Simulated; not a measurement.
# I2, r2SCAN: a self-consistent calculation at fixed positions

Program: an electronic-structure code (development build), plane waves with its own PAW datasets. The system is an isolated atom, molecule or cluster in a periodic box.

## Input

Lengths are in Å, energies in eV and positions fractional. Keys for the starting density, mixing and convergence are left out.

```yaml
crystal:
  lattice:
    - [11.4383, 0.0, 0.0]
    - [0.0, 12.131238, 0.0]
    - [0.0, 0.0, 9.72546]
  atoms:
    - { symbol: I, position: [0.569183, 0.79825, 0.403615] }
    - { symbol: I, position: [0.597374, 0.504925, 0.53182] }
kpoints:
  mp_grid: { grid: [1, 1, 1], shift: [0.0, 0.0, 0.0] }
magnetization:
  spin_polarized: false
scf:
  occupations: { method: fermi_dirac }
  lower_state_search: "off"
hamiltonian:
  pseudopotentials: { kind: paw }
  xc: r2scan
basis:
  ecutwfc: 500
```

## Result

- Free energy: -15053.7839 eV per cell, -7526.8920 eV per atom (its zero depends on the PAW datasets)
- Energy extrapolated to zero smearing: -15053.6382 eV per cell
- Valence electrons: 34
- k-points at the start of the run: 1
- Spin: not polarised

Electrons near each atom are the smooth valence density's integral over a sphere (radii in Å: I 1.40). The spheres may overlap, only waves up to 11 Å⁻¹ are summed, and the values aren't ionic charges.

| Atom | Electrons |
|---|---|
| I 1 | 14.86 |
| I 2 | 14.86 |

Long-wave Fourier components of the smooth valence density, as its integral over the cell times exp(-iG·r), in electrons:

| h k l | d, Å | Re | Im |
|---|---|---|---|
| 0 1 0 | 12.131 | -11.5 | 16.2 |
| 1 0 0 | 11.438 | -28.0 | 16.2 |
| 0 0 1 | 9.726 | -28.8 | -5.93 |
| 1 1 0 | 8.322 | 2.00 | -21.0 |
| 1 -1 0 | 8.322 | 15.2 | 6.96 |
| 0 1 1 | 7.588 | 19.6 | -18.2 |
| 0 1 -1 | 7.588 | 3.07 | -6.97 |
| 1 0 1 | 7.409 | 25.7 | -8.51 |
| 1 0 -1 | 7.409 | 21.8 | -19.3 |
| 1 1 1 | 6.323 | -7.88 | 25.7 |
| 1 1 -1 | 6.323 | 1.05 | 9.75 |
| 1 -1 1 | 6.323 | -3.82 | -2.80 |
| 1 -1 -1 | 6.323 | -23.7 | -5.45 |
| 0 2 0 | 6.066 | 2.57 | 7.40 |

This state isn't known to be the ground state.
